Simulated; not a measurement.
# P2I4, PBE: a self-consistent calculation at fixed positions

Program: an electronic-structure code (development build), plane waves with its own PAW datasets. The cell is disordered. It was generated, and needn't be a real material.

## Input

Lengths are in Å, energies in eV and positions fractional. Keys for the starting density, mixing and convergence are left out.

```yaml
crystal:
  lattice:
    - [6.243696, -0.859753, 0.045802]
    - [-0.782186, 6.19333, -0.331791]
    - [0.376851, -1.221727, 6.240688]
  atoms:
    - { symbol: P, position: [0.005044, 0.103178, 0.968449] }
    - { symbol: P, position: [0.412262, 0.775233, 0.823489] }
    - { symbol: I, position: [0.438187, 0.455424, 0.237119] }
    - { symbol: I, position: [0.6172, 0.058672, 0.439965] }
    - { symbol: I, position: [0.872825, 0.538068, 0.846205] }
    - { symbol: I, position: [0.047138, 0.785117, 0.392494] }
kpoints:
  mp_grid: { grid: [3, 3, 3], shift: [0.5, 0.5, 0.0] }
magnetization:
  spin_polarized: false
scf:
  occupations: { method: fermi_dirac }
  lower_state_search: "off"
hamiltonian:
  pseudopotentials: { kind: paw }
  xc: pbe
basis:
  ecutwfc: 420
```

## Result

- Free energy: -31556.3771 eV per cell, -5259.3962 eV per atom (its zero depends on the PAW datasets)
- Energy extrapolated to zero smearing: -31556.2247 eV per cell
- Valence electrons: 78
- k-points at the start of the run: 14
- Spin: not polarised

Electrons near each atom are the smooth valence density's integral over a sphere (radii in Å: P 1.39, I 1.40). The spheres may overlap, only waves up to 11 Å⁻¹ are summed, and the values aren't ionic charges.

| Atom | Electrons |
|---|---|
| P 1 | 3.65 |
| P 2 | 3.64 |
| I 3 | 14.90 |
| I 4 | 14.89 |
| I 5 | 14.87 |
| I 6 | 14.92 |

Long-wave Fourier components of the smooth valence density, as its integral over the cell times exp(-iG·r), in electrons:

| h k l | d, Å | Re | Im |
|---|---|---|---|
| 0 0 1 | 6.166 | -10.2 | -13.1 |
| 1 0 0 | 6.084 | 0.38 | 8.35 |
| 0 1 0 | 5.869 | -7.74 | 9.76 |
| 1 -1 0 | 4.862 | -6.53 | -14.6 |
| 0 1 -1 | 4.858 | -17.5 | -1.37 |
| 1 0 1 | 4.395 | -5.14 | 12.5 |
| 1 -1 1 | 4.300 | 12.6 | -12.1 |
| 1 0 -1 | 4.269 | 15.1 | -14.3 |
| 0 1 1 | 3.826 | -19.7 | -7.29 |
| 1 1 0 | 3.785 | 2.62 | 18.3 |
| 1 -1 -1 | 3.469 | 7.18 | 13.8 |
| 1 1 -1 | 3.437 | -25.9 | -4.74 |
| 0 0 2 | 3.083 | -3.47 | 27.0 |
| 1 1 1 | 3.050 | 18.8 | -35.3 |

This state isn't known to be the ground state.
